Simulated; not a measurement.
# Pt3In3Sc3, r2SCAN: a self-consistent calculation at fixed positions

Program: an electronic-structure code (development build), plane waves with its own PAW datasets. The cell is a known structure type with other elements put in, at an estimated volume. It was generated, and needn't be a real material.

## Input

Lengths are in Å, energies in eV and positions fractional. Keys for the starting density, mixing and convergence are left out.

```yaml
crystal:
  lattice:
    - [3.589899, 6.217887, 0.0]
    - [-3.589899, 6.217887, 0.0]
    - [0.0, 0.0, 3.713623]
  atoms:
    - { symbol: Pt, position: [0.0, 0.0, 0.5] }
    - { symbol: In, position: [0.245, 0.755, 0.0] }
    - { symbol: In, position: [0.755, 0.0, 0.0] }
    - { symbol: In, position: [0.0, 0.245, 0.0] }
    - { symbol: Sc, position: [0.585, 0.415, 0.5] }
    - { symbol: Sc, position: [0.415, 0.0, 0.5] }
    - { symbol: Sc, position: [0.0, 0.585, 0.5] }
    - { symbol: Pt, position: [0.3333, 0.3334, 0.0] }
    - { symbol: Pt, position: [0.6667, 0.6666, 0.0] }
kpoints:
  mp_grid: { grid: [3, 3, 5], shift: [0.0, 0.0, 0.0] }
magnetization:
  spin_polarized: false
scf:
  occupations: { method: fermi_dirac, width: 0.0167 }
  lower_state_search: "off"
hamiltonian:
  pseudopotentials: { kind: paw }
  xc: r2scan
basis:
  ecutwfc: 500
```

## Result

- Free energy: -60875.7829 eV per cell, -6763.9759 eV per atom (its zero depends on the PAW datasets)
- Energy extrapolated to zero smearing: -60875.7766 eV per cell
- Valence electrons: 126
- k-points at the start of the run: 12
- Spin: not polarised

Electrons near each atom are the smooth valence density's integral over a sphere (radii in Å: Pt 1.40, In 1.40, Sc 1.40). The spheres may overlap, only waves up to 11 Å⁻¹ are summed, and the values aren't ionic charges.

| Atom | Electrons |
|---|---|
| Pt 1 | 17.53 |
| In 2 | 11.85 |
| In 3 | 11.85 |
| In 4 | 11.85 |
| Sc 5 | 9.51 |
| Sc 6 | 9.51 |
| Sc 7 | 9.51 |
| Pt 8 | 17.17 |
| Pt 9 | 17.17 |

Long-wave Fourier components of the smooth valence density, as its integral over the cell times exp(-iG·r), in electrons:

| h k l | d, Å | Re | Im |
|---|---|---|---|
| 0 1 0 | 6.218 | 5.14 | 0.00 |
| 1 0 0 | 6.218 | 5.15 | 0.00 |
| 1 1 0 | 6.218 | 5.15 | 0.00 |
| 0 0 1 | 3.714 | 17.6 | 0.00 |
| 1 -1 0 | 3.590 | 20.7 | 3.23 |
| 1 2 0 | 3.590 | 20.7 | 3.23 |
| 2 1 0 | 3.590 | 20.7 | -3.23 |
| 0 1 1 | 3.188 | -9.89 | 0.00 |
| 0 1 -1 | 3.188 | -9.89 | 0.00 |
| 1 0 1 | 3.188 | -9.88 | 0.00 |
| 1 0 -1 | 3.188 | -9.88 | 0.00 |
| 1 1 1 | 3.188 | -9.88 | 0.00 |
| 1 1 -1 | 3.188 | -9.88 | 0.00 |
| 0 2 0 | 3.109 | 4.95 | 0.00 |

This state isn't known to be the ground state.
